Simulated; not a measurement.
# K2F4V, PBE with spin-orbit coupling: a self-consistent calculation at fixed positions

Program: an electronic-structure code (development build), plane waves with its own PAW datasets. The cell is a known structure type with other elements put in, at an estimated volume. It was generated, and needn't be a real material.

## Input

Lengths are in Å, energies in eV and positions fractional. Keys for the starting density, mixing and convergence are left out.

```yaml
crystal:
  lattice:
    - [0.0, 4.018183, 0.0]
    - [4.018183, 0.0, 0.0]
    - [2.009091, 2.009091, -6.490187]
  atoms:
    - { symbol: K, position: [0.3538, 0.3538, 0.2924] }
    - { symbol: K, position: [0.6462, 0.6462, 0.7076] }
    - { symbol: F, position: [0.0, 0.5, 0.0] }
    - { symbol: F, position: [0.5, 0.0, 0.0] }
    - { symbol: V, position: [0.0, 0.0, 0.0], spin: 2, spin_axis: [0.28357, 0.28357, -0.91606] }
    - { symbol: F, position: [0.1546, 0.1546, 0.6908] }
    - { symbol: F, position: [0.8454, 0.8454, 0.3092] }
kpoints:
  mp_grid: { grid: [5, 5, 3], shift: [0.0, 0.0, 0.5] }
magnetization:
  noncollinear: true
  spin_orbit: true
scf:
  occupations: { method: gaussian, width: 0.0216 }
hamiltonian:
  pseudopotentials: { kind: paw_fr }
  xc: pbe
basis:
  ecutwfc: 420
```

## Result

- Free energy: -9228.8916 eV per cell, -1318.4131 eV per atom (its zero depends on the PAW datasets)
- Energy extrapolated to zero smearing: -9228.8916 eV per cell
- Valence electrons: 59
- k-points at the start of the run: 24
- Spin: spinor wavefunctions
- Total spin moment of the cell: about (0.8, 0.8, -2.8) μB

Electrons near each atom are the smooth valence density's integral over a sphere (radii in Å: K 1.40, F 0.96, V 1.40). The spheres may overlap, only waves up to 11 Å⁻¹ are summed, and the values aren't ionic charges. The spin moments are the program's own, under a smooth weight round each atom that overlaps its neighbours', so an atom can show some of a neighbour's spin and they needn't add up to the total.

| Atom | Electrons | Spin moment (x, y, z), μB |
|---|---|---|
| K 1 | 7.87 | 0.00, 0.00, -0.01 |
| K 2 | 7.87 | 0.00, 0.00, -0.01 |
| F 3 | 6.77 | 0.08, 0.08, -0.26 |
| F 4 | 6.77 | 0.08, 0.08, -0.26 |
| V 5 | 12.76 | 0.68, 0.68, -2.18 |
| F 6 | 6.72 | 0.04, 0.04, -0.13 |
| F 7 | 6.72 | 0.04, 0.04, -0.13 |

Long-wave Fourier components of the smooth valence density, as its integral over the cell times exp(-iG·r), in electrons:

| h k l | d, Å | Re | Im |
|---|---|---|---|
| 0 0 1 | 6.490 | 16.1 | 0.00 |
| 0 1 0 | 3.838 | 9.21 | 0.00 |
| 1 0 0 | 3.838 | 9.21 | 0.00 |
| 0 1 1 | 3.838 | 9.21 | 0.00 |
| 1 0 1 | 3.838 | 9.21 | 0.00 |
| 0 0 2 | 3.245 | 2.43 | 0.00 |
| 0 1 -1 | 2.944 | 6.83 | 0.00 |
| 1 0 -1 | 2.944 | 6.83 | 0.00 |
| 0 1 2 | 2.944 | 6.83 | 0.00 |
| 1 0 2 | 2.944 | 6.83 | 0.00 |
| 1 -1 0 | 2.841 | 17.8 | 0.00 |
| 1 1 1 | 2.841 | 17.8 | 0.00 |
| 1 1 0 | 2.603 | -8.56 | 0.00 |
| 1 -1 1 | 2.603 | -8.56 | 0.00 |

This state isn't known to be the ground state.
